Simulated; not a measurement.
# Pb4P6I2, PBE: a self-consistent calculation at fixed positions

Program: an electronic-structure code (development build), plane waves with its own PAW datasets. The cell is a slab in vacuum. It was generated, and needn't be a real material.

## Input

Lengths are in Å, energies in eV and positions fractional. Keys for the starting density, mixing and convergence are left out.

```yaml
crystal:
  lattice:
    - [6.328372, 0.0, 0.0]
    - [-0.350179, 7.702261, 0.0]
    - [0.0, 0.0, 20.550169]
  atoms:
    - { symbol: Pb, position: [0.94842, 0.083423, 0.56211221] }
    - { symbol: Pb, position: [0.270027, 0.621126, 0.6482751] }
    - { symbol: Pb, position: [0.361559, 0.959162, 0.39583453] }
    - { symbol: Pb, position: [0.699503, 0.498351, 0.4916262] }
    - { symbol: P, position: [0.931837, 0.794767, 0.63983704] }
    - { symbol: P, position: [0.88722, 0.177453, 0.3517249] }
    - { symbol: P, position: [0.004135, 0.004293, 0.43339046] }
    - { symbol: P, position: [0.652122, 0.579572, 0.6203111] }
    - { symbol: P, position: [0.587656, 0.24482, 0.39493581] }
    - { symbol: P, position: [0.699212, 0.760837, 0.43254656] }
    - { symbol: I, position: [0.488655, 0.028724, 0.56632698] }
    - { symbol: I, position: [0.182595, 0.493377, 0.48194828] }
kpoints:
  mp_grid: { grid: [3, 3, 1], shift: [0.5, 0.5, 0.0] }
magnetization:
  spin_polarized: false
scf:
  occupations: { method: fermi_dirac }
hamiltonian:
  pseudopotentials: { kind: paw }
  xc: pbe
basis:
  ecutwfc: 420
efield:
  axis: 3
  dipole_correction: true
```

## Result

- Free energy: -67180.1923 eV per cell, -5598.3494 eV per atom (its zero depends on the PAW datasets)
- Energy extrapolated to zero smearing: -67180.0500 eV per cell
- Valence electrons: 120
- k-points at the start of the run: 5
- Spin: not polarised

Electrons near each atom are the smooth valence density's integral over a sphere (radii in Å: Pb 1.40, P 1.39, I 1.40). The spheres may overlap, only waves up to 11 Å⁻¹ are summed, and the values aren't ionic charges.

| Atom | Electrons |
|---|---|
| Pb 1 | 11.95 |
| Pb 2 | 11.98 |
| Pb 3 | 12.08 |
| Pb 4 | 12.10 |
| P 5 | 4.31 |
| P 6 | 4.41 |
| P 7 | 4.51 |
| P 8 | 4.33 |
| P 9 | 4.44 |
| P 10 | 4.36 |
| I 11 | 15.09 |
| I 12 | 15.07 |

Long-wave Fourier components of the smooth valence density, as its integral over the cell times exp(-iG·r), in electrons:

| h k l | d, Å | Re | Im |
|---|---|---|---|
| 0 0 1 | 20.550 | -100 | 8.25 |
| 0 0 2 | 10.275 | 53.8 | -9.47 |
| 0 1 0 | 7.702 | 5.06 | 4.13 |
| 0 1 1 | 7.212 | -13.4 | -7.46 |
| 0 1 -1 | 7.212 | 6.35 | 5.91 |
| 0 0 3 | 6.850 | -10.5 | 3.70 |
| 1 0 0 | 6.322 | -6.71 | -6.87 |
| 0 1 2 | 6.163 | 7.06 | -2.43 |
| 0 1 -2 | 6.163 | -10.6 | -9.91 |
| 1 0 1 | 6.042 | 8.70 | 4.85 |
| 1 0 -1 | 6.042 | 2.40 | 2.99 |
| 1 0 2 | 5.384 | -2.92 | 1.23 |
| 1 0 -2 | 5.384 | -1.03 | 3.70 |
| 0 0 4 | 5.138 | -10.2 | 2.64 |

This state isn't known to be the ground state.
